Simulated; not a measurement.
# CdVO3, r2SCAN +U: a self-consistent calculation at fixed positions

Program: an electronic-structure code (development build), plane waves with its own PAW datasets. The cell is a known structure type with other elements put in, then strained and with its atoms displaced. It was generated, and needn't be a real material.

## Input

Lengths are in Å, energies in eV and positions fractional. Keys for the starting density, mixing and convergence are left out.

```yaml
crystal:
  lattice:
    - [3.743162, -0.015517, 0.001819]
    - [-0.015517, 3.75502, 0.017288]
    - [0.002244, 0.021334, 4.655425]
  atoms:
    - { symbol: Cd, position: [0.949012, 0.038508, 0.980148], spin: 0.6 }
    - { symbol: V, position: [0.542625, 0.515501, 0.572944], spin: -1.52 }
    - { symbol: O, position: [0.57833, 0.471232, 0.219414], spin: 0.6 }
    - { symbol: O, position: [0.45719, 0.056787, 0.664019], spin: 0.6 }
    - { symbol: O, position: [0.023161, 0.506713, 0.65614], spin: 0.6 }
kpoints:
  mp_grid: { grid: [5, 5, 4], shift: [0.0, 0.0, 0.0] }
magnetization:
  spin_polarized: true
scf:
  occupations: { method: fermi_dirac }
hamiltonian:
  pseudopotentials: { kind: paw }
  xc: r2scan
  hubbard:
    projectors: all-electron-ortho-atomic
    sites: [{ species: V, l: d, u_eff: 1.32 }]
basis:
  ecutwfc: 500
```

## Result

- Free energy: -12891.0231 eV per cell, -2578.2046 eV per atom (its zero depends on the PAW datasets)
- Valence electrons: 51
- Spin: collinear
- Total spin moment of the cell: about -1.0 μB

Electrons near each atom are the smooth valence density's integral over a sphere (radii in Å: Cd 1.40, V 1.40, O 0.95). The spheres may overlap, only waves up to 11 Å⁻¹ are summed, and the values aren't ionic charges. The spin moments are the program's own, from other spheres that don't overlap.

| Atom | Electrons | Spin moment, μB |
|---|---|---|
| Cd 1 | 18.50 | -0.01 |
| V 2 | 13.88 | -0.66 |
| O 3 | 5.73 | 0.06 |
| O 4 | 5.76 | 0.00 |
| O 5 | 5.77 | -0.01 |

Eigenvalues of the Hubbard occupation matrices (spin up; spin down):

- V 2 3d: 0.14 0.21 0.22 0.28 0.31; 0.26 0.27 0.30 0.36 0.92

Long-wave Fourier components of the smooth valence density, as the integral over the cell of the density times exp(-iG·r), in electrons:

| h k l | d, Å | Re | Im |
|---|---|---|---|
| 0 0 1 | 4.655 | 2.30 | 10.5 |
| 0 1 0 | 3.755 | 0.20 | -5.23 |
| 1 0 0 | 3.743 | 1.15 | 7.56 |
| 0 1 1 | 2.936 | 19.9 | -0.99 |
| 1 0 1 | 2.918 | 20.5 | 5.63 |
| 1 0 -1 | 2.916 | 16.2 | 1.54 |
| 0 1 -1 | 2.910 | 18.9 | -5.59 |
| 1 -1 0 | 2.662 | 13.5 | 0.71 |
| 1 1 0 | 2.640 | 14.8 | -1.77 |
| 0 0 2 | 2.328 | 8.28 | -10.6 |
| 1 -1 -1 | 2.317 | 8.27 | 11.6 |
| 1 -1 1 | 2.305 | 6.49 | 2.98 |
| 1 1 1 | 2.304 | 8.70 | -3.12 |
| 1 1 -1 | 2.289 | 10.6 | 7.55 |

This state isn't known to be the ground state.
